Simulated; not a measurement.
# Ti4C4O12, PBE +U: a self-consistent calculation at fixed positions

Program: an electronic-structure code (development build), plane waves with its own PAW datasets. The cell is a known structure type with other elements put in, at an estimated volume. It was generated, and needn't be a real material.

## Input

Lengths are in Å, energies in eV and positions fractional. Keys for the starting density, mixing and convergence are left out.

```yaml
crystal:
  lattice:
    - [4.58089574, 0.0, 0.0]
    - [-2.29044837, 3.96717448, 0.0]
    - [-4.58089674, 2.64478365, 9.89843147]
  atoms:
    - { symbol: Ti, position: [0.0, 0.0, 0.0] }
    - { symbol: Ti, position: [0.0, 0.0, 0.5] }
    - { symbol: Ti, position: [0.5, 0.5, 0.25] }
    - { symbol: Ti, position: [0.5, 0.5, 0.75] }
    - { symbol: C, position: [0.25, 0.75, 0.375] }
    - { symbol: C, position: [0.25, 0.75, 0.875] }
    - { symbol: C, position: [0.75, 0.25, 0.125] }
    - { symbol: C, position: [0.75, 0.25, 0.625] }
    - { symbol: O, position: [0.5274, 0.75, 0.375] }
    - { symbol: O, position: [0.5274, 0.75, 0.875] }
    - { symbol: O, position: [0.25, 0.0274, 0.375] }
    - { symbol: O, position: [0.25, 0.0274, 0.875] }
    - { symbol: O, position: [0.9726, 0.4726, 0.375] }
    - { symbol: O, position: [0.9726, 0.4726, 0.875] }
    - { symbol: O, position: [0.4726, 0.25, 0.125] }
    - { symbol: O, position: [0.4726, 0.25, 0.625] }
    - { symbol: O, position: [0.75, 0.9726, 0.125] }
    - { symbol: O, position: [0.75, 0.9726, 0.625] }
    - { symbol: O, position: [0.0274, 0.5274, 0.125] }
    - { symbol: O, position: [0.0274, 0.5274, 0.625] }
kpoints:
  mp_grid: { grid: [5, 5, 2], shift: [0.0, 0.0, 0.0] }
magnetization:
  spin_polarized: true
scf:
  occupations: { method: fermi_dirac }
hamiltonian:
  pseudopotentials: { kind: paw }
  xc: pbe
  hubbard:
    projectors: all-electron-ortho-atomic
    sites: [{ species: Ti, l: d, u_eff: 2.4 }, { species: O, l: p, u_eff: 6.8 }]
basis:
  ecutwfc: 420
```

## Result

- Free energy: -17774.5588 eV per cell, -888.7279 eV per atom (its zero depends on the PAW datasets)
- Energy extrapolated to zero smearing: -17774.5421 eV per cell
- Valence electrons: 136
- k-points at the start of the run: 18
- Spin: collinear
- Total spin moment of the cell: about 8.0 μB

Electrons near each atom are the smooth valence density's integral over a sphere (radii in Å: Ti 1.40, C 1.06, O 0.95). The spheres may overlap, only waves up to 11 Å⁻¹ are summed, and the values aren't ionic charges. The spin moments are the program's own, from other spheres that don't overlap.

| Atom | Electrons | Spin moment, μB |
|---|---|---|
| Ti 1 | 11.37 | 1.29 |
| Ti 2 | 11.37 | 1.29 |
| Ti 3 | 11.37 | 1.29 |
| Ti 4 | 11.37 | 1.29 |
| C 5 | 6.10 | 0.04 |
| C 6 | 6.10 | 0.04 |
| C 7 | 6.10 | 0.04 |
| C 8 | 6.10 | 0.04 |
| O 9 | 6.14 | 0.00 |
| O 10 | 6.14 | 0.00 |
| O 11 | 6.14 | 0.00 |
| O 12 | 6.14 | 0.00 |
| O 13 | 6.14 | 0.00 |
| O 14 | 6.14 | 0.00 |
| O 15 | 6.14 | 0.00 |
| O 16 | 6.14 | 0.00 |
| O 17 | 6.14 | 0.00 |
| O 18 | 6.14 | 0.00 |
| O 19 | 6.14 | 0.00 |
| O 20 | 6.14 | 0.00 |

Long-wave Fourier components of the smooth valence density, as its integral over the cell times exp(-iG·r), in electrons:

| h k l | d, Å | Re | Im |
|---|---|---|---|
| 0 1 2 | 3.499 | 10.7 | 0.00 |
| 1 -1 0 | 3.499 | 10.7 | 0.00 |
| 1 0 -2 | 3.499 | 10.7 | 0.00 |
| 1 0 2 | 2.711 | 45.2 | 0.00 |
| 1 -1 -4 | 2.711 | 45.2 | 0.00 |
| 0 1 -2 | 2.711 | 45.2 | 0.00 |
| 0 0 4 | 2.475 | -28.0 | 0.00 |
| 2 -1 -2 | 2.290 | 9.28 | 0.00 |
| 1 1 0 | 2.290 | 9.28 | 0.00 |
| 1 -2 -2 | 2.290 | 9.28 | 0.00 |
| 2 -1 0 | 2.079 | -30.1 | 0.00 |
| 1 1 2 | 2.079 | 30.1 | 0.00 |
| 1 -2 -4 | 2.079 | -30.1 | 0.00 |
| 2 -1 -4 | 2.079 | 30.1 | 0.00 |

This state isn't known to be the ground state.
